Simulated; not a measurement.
# P2Co2, PBE: a self-consistent calculation at fixed positions

Program: an electronic-structure code (development build), plane waves with its own PAW datasets. The cell is a known structure type with other elements put in, at an estimated volume. It was generated, and needn't be a real material.

## Input

Lengths are in Å, energies in eV and positions fractional. Keys for the starting density, mixing and convergence are left out.

```yaml
crystal:
  lattice:
    - [0.0, 2.35303236, 2.35303236]
    - [2.35303236, 0.0, 2.35303236]
    - [4.70606472, 4.70606472, 0.0]
  atoms:
    - { symbol: P, position: [0.0, 0.0, 0.0] }
    - { symbol: P, position: [0.0, 0.0, 0.5] }
    - { symbol: Co, position: [0.5, 0.5, 0.25], spin: 3, spin_axis: [1.0, 0.0, 0.0] }
    - { symbol: Co, position: [0.5, 0.5, 0.75], spin: 3, spin_axis: [-0.5, 0.86602, 0.0] }
kpoints:
  mp_grid: { grid: [7, 7, 4], shift: [0.0, 0.0, 0.0] }
magnetization:
  noncollinear: true
  spin_orbit: false
scf:
  occupations: { method: cold, width: 0.0179 }
hamiltonian:
  pseudopotentials: { kind: paw }
  xc: pbe
basis:
  ecutwfc: 420
```

## Result

- Free energy: -11763.8156 eV per cell, -2940.9539 eV per atom (its zero depends on the PAW datasets)
- Energy extrapolated to zero smearing: -11763.8156 eV per cell
- Valence electrons: 44
- k-points at the start of the run: 60
- Spin: spinor wavefunctions
- Total spin moment of the cell: about (0.1, 0.1, 0.0) μB

Electrons near each atom are the smooth valence density's integral over a sphere (radii in Å: P 1.39, Co 1.39). The spheres may overlap, only waves up to 11 Å⁻¹ are summed, and the values aren't ionic charges. The spin moments are the program's own, under a smooth weight round each atom that overlaps its neighbours', so an atom can show some of a neighbour's spin and they needn't add up to the total.

| Atom | Electrons | Spin moment (x, y, z), μB |
|---|---|---|
| P 1 | 4.64 | 0.00, 0.00, 0.00 |
| P 2 | 4.64 | 0.00, 0.00, 0.00 |
| Co 3 | 16.95 | 0.03, 0.04, 0.00 |
| Co 4 | 16.95 | 0.03, 0.04, 0.00 |

Long-wave Fourier components of the smooth valence density, as its integral over the cell times exp(-iG·r), in electrons:

| h k l | d, Å | Re | Im |
|---|---|---|---|
| 0 0 2 | 2.717 | -21.2 | 0.00 |
| 0 1 0 | 2.717 | -21.2 | 0.00 |
| 1 0 0 | 2.717 | -21.2 | 0.00 |
| 1 1 2 | 2.717 | -21.2 | 0.00 |
| 0 1 2 | 2.353 | 23.3 | 0.00 |
| 1 0 2 | 2.353 | 23.3 | 0.00 |
| 1 1 0 | 2.353 | 23.3 | 0.00 |
| 0 1 -2 | 1.664 | 15.9 | 0.00 |
| 1 0 -2 | 1.664 | 15.9 | 0.00 |
| 1 1 4 | 1.664 | 15.9 | 0.00 |
| 1 2 2 | 1.664 | 15.9 | 0.00 |
| 1 -1 0 | 1.664 | 15.9 | 0.00 |
| 2 1 2 | 1.664 | 15.9 | 0.00 |
| 0 1 4 | 1.419 | -13.6 | 0.00 |

This state isn't known to be the ground state.
